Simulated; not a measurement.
# SrSe2Cu2, PBE: a self-consistent calculation at fixed positions

Program: an electronic-structure code (development build), plane waves with its own PAW datasets. The cell is a known structure type with other elements put in, then strained and with its atoms displaced. It was generated, and needn't be a real material.

## Input

Lengths are in Å, energies in eV and positions fractional. Keys for the starting density, mixing and convergence are left out.

```yaml
crystal:
  lattice:
    - [0.005775, 3.9471, 0.012481]
    - [4.057563, 0.005775, 0.011548]
    - [2.012824, 1.95607, -6.383435]
  atoms:
    - { symbol: Sr, position: [0.011064, 0.005689, 0.005525] }
    - { symbol: Se, position: [0.369361, 0.351458, 0.286226] }
    - { symbol: Se, position: [0.672984, 0.668054, 0.726911] }
    - { symbol: Cu, position: [0.717738, 0.235989, 0.498799] }
    - { symbol: Cu, position: [0.238688, 0.771418, 0.508609] }
kpoints:
  mp_grid: { grid: [5, 5, 3], shift: [0.5, 0.5, 0.0] }
magnetization:
  spin_polarized: false
scf:
  occupations: { method: fermi_dirac, width: 0.049 }
  lower_state_search: "off"
hamiltonian:
  pseudopotentials: { kind: paw }
  xc: pbe
basis:
  ecutwfc: 420
```

## Result

- Free energy: -27736.4207 eV per cell, -5547.2841 eV per atom (its zero depends on the PAW datasets)
- Energy extrapolated to zero smearing: -27736.4207 eV per cell
- Valence electrons: 80
- k-points at the start of the run: 38
- Spin: not polarised

Electrons near each atom are the smooth valence density's integral over a sphere (radii in Å: Sr 1.40, Se 1.40, Cu 1.40). The spheres may overlap, only waves up to 11 Å⁻¹ are summed, and the values aren't ionic charges.

| Atom | Electrons |
|---|---|
| Sr 1 | 7.99 |
| Se 2 | 15.28 |
| Se 3 | 15.24 |
| Cu 4 | 18.73 |
| Cu 5 | 18.72 |

Long-wave Fourier components of the smooth valence density, as its integral over the cell times exp(-iG·r), in electrons:

| h k l | d, Å | Re | Im |
|---|---|---|---|
| 0 0 1 | 6.395 | -32.9 | 0.78 |
| 0 1 0 | 3.874 | -4.21 | 0.56 |
| 0 1 1 | 3.861 | -16.7 | 1.66 |
| 1 0 0 | 3.778 | -10.6 | 1.23 |
| 1 0 1 | 3.765 | -8.19 | 2.75 |
| 0 0 2 | 3.198 | 13.6 | 0.02 |
| 0 1 -1 | 2.948 | 22.1 | -0.40 |
| 0 1 2 | 2.931 | 26.6 | -3.30 |
| 1 0 -1 | 2.906 | 24.7 | -1.75 |
| 1 0 2 | 2.887 | 18.0 | -4.72 |
| 1 1 1 | 2.833 | -3.37 | -7.96 |
| 1 -1 0 | 2.825 | -2.80 | -6.20 |
| 1 1 0 | 2.599 | 23.3 | 4.04 |
| 1 -1 -1 | 2.585 | 27.5 | 5.03 |

This state isn't known to be the ground state.
